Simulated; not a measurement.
# O2Sm2Te, PBE: a self-consistent calculation at fixed positions

Program: an electronic-structure code (development build), plane waves with its own PAW datasets. The cell matches entry 1522149 of the Crystallography Open Database, at 1.030 times its volume per atom.

## Input

Lengths are in Å, energies in eV and positions fractional. Keys for the starting density, mixing and convergence are left out.

```yaml
crystal:
  lattice:
    - [0.0, 4.038244, 0.0]
    - [4.038244, 0.0, 0.0]
    - [2.019122, 2.019122, -6.390713]
  atoms:
    - { symbol: O, position: [0.25, 0.75, 0.5] }
    - { symbol: O, position: [0.75, 0.25, 0.5] }
    - { symbol: Sm, position: [0.33996, 0.33996, 0.32008] }
    - { symbol: Sm, position: [0.66004, 0.66004, 0.67992] }
    - { symbol: Te, position: [0.0, 0.0, 0.0] }
kpoints:
  mp_grid: { grid: [5, 5, 3], shift: [0.0, 0.0, 0.0] }
magnetization:
  spin_polarized: false
scf:
  occupations: { method: fermi_dirac }
  lower_state_search: "off"
hamiltonian:
  pseudopotentials: { kind: paw }
  xc: pbe
basis:
  ecutwfc: 420
```

## Result

- Free energy: -24603.8985 eV per cell, -4920.7797 eV per atom (its zero depends on the PAW datasets)
- Energy extrapolated to zero smearing: -24603.1455 eV per cell
- Valence electrons: 60
- k-points at the start of the run: 24
- Spin: not polarised

Electrons near each atom are the smooth valence density's integral over a sphere (radii in Å: O 0.95, Sm 1.40, Te 1.40). The spheres may overlap, only waves up to 11 Å⁻¹ are summed, and the values aren't ionic charges.

| Atom | Electrons |
|---|---|
| O 1 | 5.68 |
| O 2 | 5.68 |
| Sm 3 | 13.73 |
| Sm 4 | 13.73 |
| Te 5 | 14.14 |

Long-wave Fourier components of the smooth valence density, as its integral over the cell times exp(-iG·r), in electrons:

| h k l | d, Å | Re | Im |
|---|---|---|---|
| 0 0 1 | 6.391 | -8.92 | 0.00 |
| 0 1 0 | 3.851 | 0.05 | 0.00 |
| 0 1 1 | 3.851 | 0.05 | 0.00 |
| 1 0 0 | 3.851 | 0.05 | 0.00 |
| 1 0 1 | 3.851 | 0.05 | 0.00 |
| 0 0 2 | 3.195 | 7.63 | 0.00 |
| 0 1 2 | 2.931 | 26.0 | 0.00 |
| 0 1 -1 | 2.931 | 26.0 | 0.00 |
| 1 0 2 | 2.931 | 26.0 | 0.00 |
| 1 0 -1 | 2.931 | 26.0 | 0.00 |
| 1 1 1 | 2.856 | 16.7 | 0.00 |
| 1 -1 0 | 2.856 | 16.7 | 0.00 |
| 1 1 0 | 2.607 | 9.97 | 0.00 |
| 1 1 2 | 2.607 | 9.97 | 0.00 |

This state isn't known to be the ground state.
